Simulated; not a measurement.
# Cd, r2SCAN: a self-consistent calculation at fixed positions

Program: an electronic-structure code (development build), plane waves with its own PAW datasets. The system is an isolated atom, molecule or cluster in a periodic box.

## Input

Lengths are in Å, energies in eV and positions fractional. Keys for the starting density, mixing and convergence are left out.

```yaml
crystal:
  lattice:
    - [11.520069, 0.0, 0.0]
    - [0.0, 9.898641, 0.0]
    - [0.0, 0.0, 11.272247]
  atoms:
    - { symbol: Cd, position: [0.906919, 0.809915, 0.096672] }
kpoints:
  mp_grid: { grid: [1, 1, 1], shift: [0.0, 0.0, 0.0] }
magnetization:
  spin_polarized: false
scf:
  occupations: { method: fermi_dirac }
  lower_state_search: "off"
hamiltonian:
  pseudopotentials: { kind: paw }
  xc: r2scan
basis:
  ecutwfc: 500
```

## Result

- Free energy: -8267.1115 eV per cell, -8267.1115 eV per atom (its zero depends on the PAW datasets)
- Energy extrapolated to zero smearing: -8267.1115 eV per cell
- Valence electrons: 20
- k-points at the start of the run: 1
- Spin: not polarised

Electrons near each atom are the smooth valence density's integral over a sphere (radii in Å: Cd 1.40). The spheres may overlap, only waves up to 11 Å⁻¹ are summed, and the values aren't ionic charges.

| Atom | Electrons |
|---|---|
| Cd 1 | 18.60 |

Long-wave Fourier components of the smooth valence density, as its integral over the cell times exp(-iG·r), in electrons:

| h k l | d, Å | Re | Im |
|---|---|---|---|
| 1 0 0 | 11.520 | 16.1 | 10.7 |
| 0 0 1 | 11.272 | 15.9 | -11.0 |
| 0 1 0 | 9.899 | 7.04 | 17.8 |
| 1 0 1 | 8.057 | 18.7 | -0.42 |
| 1 0 -1 | 8.057 | 6.93 | 17.4 |
| 1 1 0 | 7.508 | -3.84 | 18.2 |
| 1 -1 0 | 7.508 | 15.2 | -10.6 |
| 0 1 1 | 7.438 | 15.4 | 10.3 |
| 0 1 -1 | 7.438 | -4.25 | 18.1 |
| 1 1 1 | 6.249 | 7.00 | 16.6 |
| 1 1 -1 | 6.249 | -13.1 | 12.3 |
| 1 -1 1 | 6.249 | 6.24 | -16.9 |
| 1 -1 -1 | 6.249 | 18.0 | -0.04 |
| 2 0 0 | 5.760 | 6.91 | 16.3 |

This state isn't known to be the ground state.
